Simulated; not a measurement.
# Eu3YbO6, r2SCAN: a self-consistent calculation at fixed positions

Program: an electronic-structure code (development build), plane waves with its own PAW datasets. The cell is a known structure type with other elements put in, then strained and with its atoms displaced. It was generated, and needn't be a real material.

## Input

Lengths are in Å, energies in eV and positions fractional. Keys for the starting density, mixing and convergence are left out.

```yaml
crystal:
  lattice:
    - [-0.081803, 4.305849, 4.274761]
    - [4.229318, -0.008769, 4.201726]
    - [4.251266, 4.254763, -0.030718]
  atoms:
    - { symbol: Eu, position: [0.527123, 0.493619, 0.485007] }
    - { symbol: Yb, position: [0.002571, 0.010698, 0.984941] }
    - { symbol: O, position: [0.767522, 0.229736, 0.237143] }
    - { symbol: O, position: [0.247041, 0.758921, 0.266569] }
    - { symbol: O, position: [0.235923, 0.782785, 0.750314] }
    - { symbol: O, position: [0.752581, 0.235181, 0.724763] }
    - { symbol: O, position: [0.300369, 0.246428, 0.722782] }
    - { symbol: O, position: [0.741337, 0.770223, 0.246967] }
    - { symbol: Eu, position: [0.247597, 0.252323, 0.250493] }
    - { symbol: Eu, position: [0.760762, 0.73517, 0.763996] }
kpoints:
  mp_grid: { grid: [4, 4, 4], shift: [0.0, 0.5, 0.5] }
magnetization:
  spin_polarized: false
scf:
  occupations: { method: fermi_dirac, width: 0.0145 }
  lower_state_search: standard
hamiltonian:
  pseudopotentials: { kind: paw }
  xc: r2scan
basis:
  ecutwfc: 500
```

## Result

- Free energy: -43547.7885 eV per cell, -4354.7789 eV per atom (its zero depends on the PAW datasets)
- Energy extrapolated to zero smearing: -43547.7740 eV per cell
- Valence electrons: 111
- k-points at the start of the run: 32
- Spin: not polarised

Electrons near each atom are the smooth valence density's integral over a sphere (radii in Å: Eu 1.40, Yb 1.40, O 0.95). The spheres may overlap, only waves up to 11 Å⁻¹ are summed, and the values aren't ionic charges.

| Atom | Electrons |
|---|---|
| Eu 1 | 15.46 |
| Yb 2 | 22.65 |
| O 3 | 5.71 |
| O 4 | 5.65 |
| O 5 | 5.68 |
| O 6 | 5.73 |
| O 7 | 5.69 |
| O 8 | 5.70 |
| Eu 9 | 14.45 |
| Eu 10 | 14.45 |

Long-wave Fourier components of the smooth valence density, as its integral over the cell times exp(-iG·r), in electrons:

| h k l | d, Å | Re | Im |
|---|---|---|---|
| 1 0 0 | 5.013 | 7.58 | 2.11 |
| 0 0 1 | 4.934 | 6.26 | 0.49 |
| 0 1 0 | 4.900 | 9.14 | -1.98 |
| 1 1 1 | 4.887 | 4.98 | 0.63 |
| 1 0 1 | 4.284 | 18.1 | 1.97 |
| 0 1 1 | 4.280 | 17.8 | 3.28 |
| 1 1 0 | 4.253 | 18.1 | -1.92 |
| 1 0 -1 | 3.054 | 36.6 | -1.77 |
| 1 -1 0 | 3.049 | 36.1 | -3.26 |
| 2 1 1 | 3.033 | 36.6 | -1.89 |
| 1 1 2 | 3.007 | 36.4 | -0.06 |
| 0 1 -1 | 3.004 | 35.7 | -0.86 |
| 1 2 1 | 2.981 | 35.9 | 1.54 |
| 1 -1 -1 | 2.609 | 2.74 | 2.31 |

This state isn't known to be the ground state.
